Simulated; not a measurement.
# S4Au2Y2, PBE: a self-consistent calculation at fixed positions

Program: an electronic-structure code (development build), plane waves with its own PAW datasets. The cell is a known structure type with other elements put in, at an estimated volume. It was generated, and needn't be a real material.

## Input

Lengths are in Å, energies in eV and positions fractional. Keys for the starting density, mixing and convergence are left out.

```yaml
crystal:
  lattice:
    - [1.706255, 2.955319, 0.0]
    - [-1.706255, 2.955319, 0.0]
    - [0.0, 0.0, 15.934656]
  atoms:
    - { symbol: S, position: [0.0, 0.0, 0.156] }
    - { symbol: S, position: [0.0, 0.0, 0.656] }
    - { symbol: S, position: [0.0, 0.0, 0.344] }
    - { symbol: S, position: [0.0, 0.0, 0.844] }
    - { symbol: Au, position: [0.0, 0.0, 0.5] }
    - { symbol: Au, position: [0.0, 0.0, 0.0] }
    - { symbol: "Y", position: [0.3333, 0.3334, 0.25] }
    - { symbol: "Y", position: [0.6666, 0.6667, 0.75] }
kpoints:
  mp_grid: { grid: [6, 6, 2], shift: [0.0, 0.0, 0.0] }
magnetization:
  spin_polarized: false
scf:
  occupations: { method: fermi_dirac }
  lower_state_search: "off"
hamiltonian:
  pseudopotentials: { kind: paw }
  xc: pbe
basis:
  ecutwfc: 420
```

## Result

- Free energy: -37609.4263 eV per cell, -4701.1783 eV per atom (its zero depends on the PAW datasets)
- Energy extrapolated to zero smearing: -37609.4063 eV per cell
- Valence electrons: 84
- k-points at the start of the run: 26
- Spin: not polarised

Electrons near each atom are the smooth valence density's integral over a sphere (radii in Å: S 1.32, Au 1.40, Y 1.40). The spheres may overlap, only waves up to 11 Å⁻¹ are summed, and the values aren't ionic charges.

| Atom | Electrons |
|---|---|
| S 1 | 5.63 |
| S 2 | 5.63 |
| S 3 | 5.63 |
| S 4 | 5.63 |
| Au 5 | 17.66 |
| Au 6 | 17.66 |
| Y 7 | 9.53 |
| Y 8 | 9.53 |

Long-wave Fourier components of the smooth valence density, as its integral over the cell times exp(-iG·r), in electrons:

| h k l | d, Å | Re | Im |
|---|---|---|---|
| 0 0 2 | 7.967 | 7.77 | 0.00 |
| 0 0 4 | 3.984 | 31.6 | 0.00 |
| 0 1 0 | 2.955 | 28.1 | 0.00 |
| 1 0 0 | 2.955 | 28.1 | 0.00 |
| 1 1 0 | 2.955 | 28.2 | 0.00 |
| 0 1 1 | 2.906 | -8.96 | 0.00 |
| 0 1 -1 | 2.906 | 8.96 | 0.00 |
| 1 0 1 | 2.906 | -8.96 | 0.00 |
| 1 0 -1 | 2.906 | 8.96 | 0.00 |
| 1 1 1 | 2.906 | 8.96 | 0.00 |
| 1 1 -1 | 2.906 | -8.96 | 0.00 |
| 0 1 2 | 2.771 | 22.8 | 0.00 |
| 0 1 -2 | 2.771 | 22.8 | 0.00 |
| 1 0 2 | 2.771 | 22.8 | 0.00 |

This state isn't known to be the ground state.
